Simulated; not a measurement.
# Sc3LuSn4Zn2, a composed functional: a self-consistent calculation at fixed positions

Program: an electronic-structure code (development build), plane waves with its own PAW datasets. The cell is a crystal's, with a point defect. It was generated, and needn't be a real material.

## Input

Lengths are in Å, energies in eV and positions fractional. Keys for the starting density, mixing and convergence are left out.

```yaml
crystal:
  lattice:
    - [7.687397, 0.095811, -0.000139]
    - [0.095811, 7.685134, -0.113668]
    - [-7.6e-05, -0.062198, 4.068237]
  atoms:
    - { symbol: Sc, position: [0.175207, 0.671976, 0.497345] }
    - { symbol: Lu, position: [0.326168, 0.173299, 0.486093] }
    - { symbol: Sc, position: [0.814153, 0.320831, 0.516641] }
    - { symbol: Sc, position: [0.687042, 0.828438, 0.493215] }
    - { symbol: Sn, position: [0.379532, 0.869792, 0.000719] }
    - { symbol: Sn, position: [0.143443, 0.366556, 0.020381] }
    - { symbol: Sn, position: [0.632817, 0.128834, 0.997095] }
    - { symbol: Sn, position: [0.876917, 0.610704, 0.013911] }
    - { symbol: Zn, position: [0.990736, 0.99677, 0.997225] }
    - { symbol: Zn, position: [0.49685, 0.493209, 0.019118] }
kpoints:
  mp_grid: { grid: [3, 3, 5], shift: [0.5, 0.5, 0.0] }
magnetization:
  spin_polarized: false
scf:
  occupations: { method: fermi_dirac, width: 0.0173 }
  lower_state_search: "off"
hamiltonian:
  pseudopotentials: { kind: paw }
  xc:
    exchange: { pbe: { weight: 1.0, kappa: 0.798, mu: 0.1347 } }
    correlation: lyp
basis:
  ecutwfc: 420
```

## Result

- Free energy: -51290.0372 eV per cell, -5129.0037 eV per atom (its zero depends on the PAW datasets)
- Energy extrapolated to zero smearing: -51290.0340 eV per cell
- Valence electrons: 138
- k-points at the start of the run: 23
- Spin: not polarised

Electrons near each atom are the smooth valence density's integral over a sphere (radii in Å: Sc 1.40, Lu 1.40, Sn 1.40, Zn 1.40). The spheres may overlap, only waves up to 11 Å⁻¹ are summed, and the values aren't ionic charges.

| Atom | Electrons |
|---|---|
| Sc 1 | 9.41 |
| Lu 2 | 22.92 |
| Sc 3 | 9.44 |
| Sc 4 | 9.43 |
| Sn 5 | 12.43 |
| Sn 6 | 12.49 |
| Sn 7 | 12.47 |
| Sn 8 | 12.44 |
| Zn 9 | 11.00 |
| Zn 10 | 11.02 |

Long-wave Fourier components of the smooth valence density, as its integral over the cell times exp(-iG·r), in electrons:

| h k l | d, Å | Re | Im |
|---|---|---|---|
| 1 0 0 | 7.686 | -6.98 | -11.2 |
| 0 1 0 | 7.681 | 5.76 | -13.6 |
| 1 1 0 | 5.502 | -20.9 | 2.72 |
| 1 -1 0 | 5.366 | -0.96 | -10.0 |
| 0 0 1 | 4.067 | 16.6 | -4.44 |
| 2 0 0 | 3.843 | -9.70 | 11.6 |
| 0 2 0 | 3.840 | -5.64 | -8.77 |
| 0 1 -1 | 3.640 | -5.43 | 7.72 |
| 1 0 1 | 3.595 | 2.19 | 10.9 |
| 1 0 -1 | 3.594 | 7.29 | 8.96 |
| 0 1 1 | 3.550 | -6.69 | 10.9 |
| 2 1 0 | 3.471 | -0.84 | 13.2 |
| 1 2 0 | 3.470 | 1.68 | 10.1 |
| 2 -1 0 | 3.403 | -3.76 | -3.66 |

This state isn't known to be the ground state.
